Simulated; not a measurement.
# Ce3V3Mg3, PBE +U: a self-consistent calculation at fixed positions

Program: an electronic-structure code (development build), plane waves with its own PAW datasets. The cell is a known structure type with other elements put in, at an estimated volume. It was generated, and needn't be a real material.

## Input

Lengths are in Å, energies in eV and positions fractional. Keys for the starting density, mixing and convergence are left out.

```yaml
crystal:
  lattice:
    - [3.87309401, 6.70839205, 0.0]
    - [-3.87309401, 6.70839205, 0.0]
    - [0.0, 0.0, 4.14284211]
  atoms:
    - { symbol: Ce, position: [0.58362, 0.41638, 0.5], spin: 1.0 }
    - { symbol: Ce, position: [0.41638, 0.0, 0.5], spin: -1.0 }
    - { symbol: Ce, position: [0.0, 0.58362, 0.5], spin: 1.0 }
    - { symbol: V, position: [0.0, 0.0, 0.5], spin: -2.0 }
    - { symbol: Mg, position: [0.2375, 0.7625, 0.0], spin: 0.0 }
    - { symbol: Mg, position: [0.7625, 0.0, 0.0], spin: 0.0 }
    - { symbol: Mg, position: [0.0, 0.2375, 0.0], spin: 0.0 }
    - { symbol: V, position: [0.3333, 0.3334, 0.0], spin: 2.0 }
    - { symbol: V, position: [0.6667, 0.6666, 0.0], spin: -2.0 }
kpoints:
  mp_grid: { grid: [3, 3, 4], shift: [0.0, 0.0, 0.0] }
magnetization:
  spin_polarized: true
scf:
  occupations: { method: fermi_dirac }
hamiltonian:
  pseudopotentials: { kind: paw }
  xc: pbe
  hubbard:
    projectors: all-electron-ortho-atomic
    sites: [{ species: Ce, l: f, u_eff: 4.27 }]
basis:
  ecutwfc: 420
```

## Result

- Free energy: -34229.5618 eV per cell, -3803.2846 eV per atom (its zero depends on the PAW datasets)
- Energy extrapolated to zero smearing: -34229.3999 eV per cell
- Valence electrons: 105
- k-points at the start of the run: 15
- Spin: collinear
- Total spin moment of the cell: about -1.9 μB

Electrons near each atom are the smooth valence density's integral over a sphere (radii in Å: Ce 1.40, V 1.40, Mg 1.40). The spheres may overlap, only waves up to 11 Å⁻¹ are summed, and the values aren't ionic charges. The spin moments are the program's own, from other spheres that don't overlap.

| Atom | Electrons | Spin moment, μB |
|---|---|---|
| Ce 1 | 9.37 | 0.98 |
| Ce 2 | 9.37 | -1.01 |
| Ce 3 | 9.37 | 0.98 |
| V 4 | 12.00 | -2.54 |
| Mg 5 | 9.08 | -0.01 |
| Mg 6 | 9.08 | -0.01 |
| Mg 7 | 9.08 | -0.01 |
| V 8 | 11.96 | 2.66 |
| V 9 | 11.95 | -2.59 |

Long-wave Fourier components of the smooth valence density, as its integral over the cell times exp(-iG·r), in electrons:

| h k l | d, Å | Re | Im |
|---|---|---|---|
| 0 1 0 | 6.708 | 3.50 | 0.01 |
| 1 0 0 | 6.708 | 3.51 | 0.01 |
| 1 1 0 | 6.708 | 3.51 | -0.01 |
| 0 0 1 | 4.143 | 13.4 | 0.00 |
| 1 -1 0 | 3.873 | 14.7 | 2.35 |
| 1 2 0 | 3.873 | 14.7 | 2.37 |
| 2 1 0 | 3.873 | 14.7 | -2.36 |
| 0 1 1 | 3.525 | -5.47 | 0.00 |
| 0 1 -1 | 3.525 | -5.47 | 0.00 |
| 1 0 1 | 3.525 | -5.45 | 0.00 |
| 1 0 -1 | 3.525 | -5.45 | 0.00 |
| 1 1 1 | 3.525 | -5.46 | 0.00 |
| 1 1 -1 | 3.525 | -5.46 | 0.00 |
| 0 2 0 | 3.354 | 3.54 | 0.03 |

This state isn't known to be the ground state. An open f shell has many self-consistent states, and a run often ends in a higher one.
